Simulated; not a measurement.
# O4Br2Cd2Bi2, PBE: a self-consistent calculation at fixed positions

Program: an electronic-structure code (development build), plane waves with its own PAW datasets. The cell is a known structure type with other elements put in, then strained and with its atoms displaced. It was generated, and needn't be a real material.

## Input

Lengths are in Å, energies in eV and positions fractional. Keys for the starting density, mixing and convergence are left out.

```yaml
crystal:
  lattice:
    - [7.676634, 0.093953, 0.015222]
    - [0.051258, 4.084087, -0.068252]
    - [-1.213328, -0.112882, 5.909211]
  atoms:
    - { symbol: O, position: [0.863828, 0.232177, 0.505908] }
    - { symbol: O, position: [0.136436, 0.773915, 0.491074] }
    - { symbol: O, position: [0.397088, 0.263779, 0.570599] }
    - { symbol: O, position: [0.584741, 0.770371, 0.438781] }
    - { symbol: Br, position: [0.82397, 0.764872, 0.036724] }
    - { symbol: Br, position: [0.174857, 0.280334, 0.967149] }
    - { symbol: Cd, position: [0.911622, 0.765469, 0.682071] }
    - { symbol: Cd, position: [0.110884, 0.248433, 0.342561] }
    - { symbol: Bi, position: [0.595787, 0.256959, 0.306334] }
    - { symbol: Bi, position: [0.393793, 0.766532, 0.715759] }
kpoints:
  mp_grid: { grid: [3, 5, 3], shift: [0.0, 0.5, 0.0] }
magnetization:
  spin_polarized: false
scf:
  occupations: { method: fermi_dirac, width: 0.0205 }
  lower_state_search: "off"
hamiltonian:
  pseudopotentials: { kind: paw }
  xc: pbe
basis:
  ecutwfc: 420
```

## Result

- Free energy: -49138.0131 eV per cell, -4913.8013 eV per atom (its zero depends on the PAW datasets)
- Energy extrapolated to zero smearing: -49138.0131 eV per cell
- Valence electrons: 108
- k-points at the start of the run: 23
- Spin: not polarised

Electrons near each atom are the smooth valence density's integral over a sphere (radii in Å: O 0.95, Br 1.40, Cd 1.40, Bi 1.40). The spheres may overlap, only waves up to 11 Å⁻¹ are summed, and the values aren't ionic charges.

| Atom | Electrons |
|---|---|
| O 1 | 5.62 |
| O 2 | 5.65 |
| O 3 | 5.66 |
| O 4 | 5.65 |
| Br 5 | 6.22 |
| Br 6 | 6.21 |
| Cd 7 | 18.81 |
| Cd 8 | 18.84 |
| Bi 9 | 12.76 |
| Bi 10 | 12.75 |

Long-wave Fourier components of the smooth valence density, as its integral over the cell times exp(-iG·r), in electrons:

| h k l | d, Å | Re | Im |
|---|---|---|---|
| 1 0 0 | 7.522 | 12.3 | -3.31 |
| 0 0 1 | 5.909 | -34.6 | 1.84 |
| 1 0 -1 | 5.173 | -2.06 | -0.15 |
| 1 0 1 | 4.254 | -3.46 | 3.87 |
| 0 1 0 | 4.082 | 3.46 | -0.11 |
| 2 0 0 | 3.761 | 12.8 | -0.52 |
| 1 1 0 | 3.614 | -9.88 | 2.49 |
| 1 -1 0 | 3.561 | 12.6 | 0.02 |
| 2 0 -1 | 3.504 | 31.5 | 0.68 |
| 0 1 -1 | 3.412 | 33.9 | 1.34 |
| 0 1 1 | 3.307 | -38.1 | 4.83 |
| 1 1 -1 | 3.271 | 5.58 | -0.58 |
| 1 -1 -1 | 3.142 | -7.48 | 0.79 |
| 1 -1 1 | 2.966 | 9.35 | -0.89 |

This state isn't known to be the ground state.
